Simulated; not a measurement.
# Cr2Te2, PBE with spin-orbit coupling: a self-consistent calculation at fixed positions

Program: an electronic-structure code (development build), plane waves with its own PAW datasets. The cell is a known structure type with other elements put in, at an estimated volume. It was generated, and needn't be a real material.

## Input

Lengths are in Å, energies in eV and positions fractional. Keys for the starting density, mixing and convergence are left out.

```yaml
crystal:
  lattice:
    - [0.0, 3.00907964, 3.00907964]
    - [3.00907964, 0.0, 3.00907964]
    - [6.01815927, 6.01815927, 0.0]
  atoms:
    - { symbol: Cr, position: [0.0, 0.0, 0.0], spin: 3, spin_axis: [0.70711, 0.70711, 0.0] }
    - { symbol: Cr, position: [0.0, 0.0, 0.5], spin: 3, spin_axis: [0.70711, 0.70711, 0.0] }
    - { symbol: Te, position: [0.25, 0.25, 0.125] }
    - { symbol: Te, position: [0.25, 0.25, 0.625] }
kpoints:
  mp_grid: { grid: [5, 5, 3], shift: [0.0, 0.0, 0.5] }
magnetization:
  noncollinear: true
  spin_orbit: true
scf:
  occupations: { method: fermi_dirac }
hamiltonian:
  pseudopotentials: { kind: paw_fr }
  xc: pbe
basis:
  ecutwfc: 420
```

## Result

- Free energy: -20720.2657 eV per cell, -5180.0664 eV per atom (its zero depends on the PAW datasets)
- Energy extrapolated to zero smearing: -20720.2224 eV per cell
- Valence electrons: 60
- k-points at the start of the run: 40
- Spin: spinor wavefunctions
- Total spin moment of the cell: about (5.0, 5.0, 3.8) μB

Electrons near each atom are the smooth valence density's integral over a sphere (radii in Å: Cr 1.40, Te 1.40). The spheres may overlap, only waves up to 11 Å⁻¹ are summed, and the values aren't ionic charges. The spin moments are the program's own, under a smooth weight round each atom that overlaps its neighbours', so an atom can show some of a neighbour's spin and they needn't add up to the total.

| Atom | Electrons | Spin moment (x, y, z), μB |
|---|---|---|
| Cr 1 | 13.21 | 2.06, 2.06, 1.56 |
| Cr 2 | 13.21 | 2.06, 2.06, 1.56 |
| Te 3 | 14.33 | -0.01, -0.01, -0.01 |
| Te 4 | 14.33 | -0.01, -0.01, -0.01 |

Long-wave Fourier components of the smooth valence density, as its integral over the cell times exp(-iG·r), in electrons:

| h k l | d, Å | Re | Im |
|---|---|---|---|
| 0 1 0 | 3.475 | 20.4 | -21.1 |
| 1 0 0 | 3.475 | 20.4 | -21.1 |
| 1 1 2 | 3.475 | 20.4 | 21.1 |
| 0 0 2 | 3.475 | 20.4 | -21.1 |
| 1 1 0 | 3.009 | -0.04 | 0.00 |
| 0 1 2 | 3.009 | -0.04 | 0.00 |
| 1 0 2 | 3.009 | -0.04 | 0.00 |
| 1 2 2 | 2.128 | 27.2 | 0.00 |
| 1 -1 0 | 2.128 | 27.2 | 0.00 |
| 2 1 2 | 2.128 | 27.2 | 0.00 |
| 0 1 -2 | 2.128 | 27.2 | 0.00 |
| 1 0 -2 | 2.128 | 27.2 | 0.00 |
| 1 1 4 | 2.128 | 27.2 | 0.00 |
| 2 2 2 | 1.815 | 11.9 | -10.3 |

This state isn't known to be the ground state.
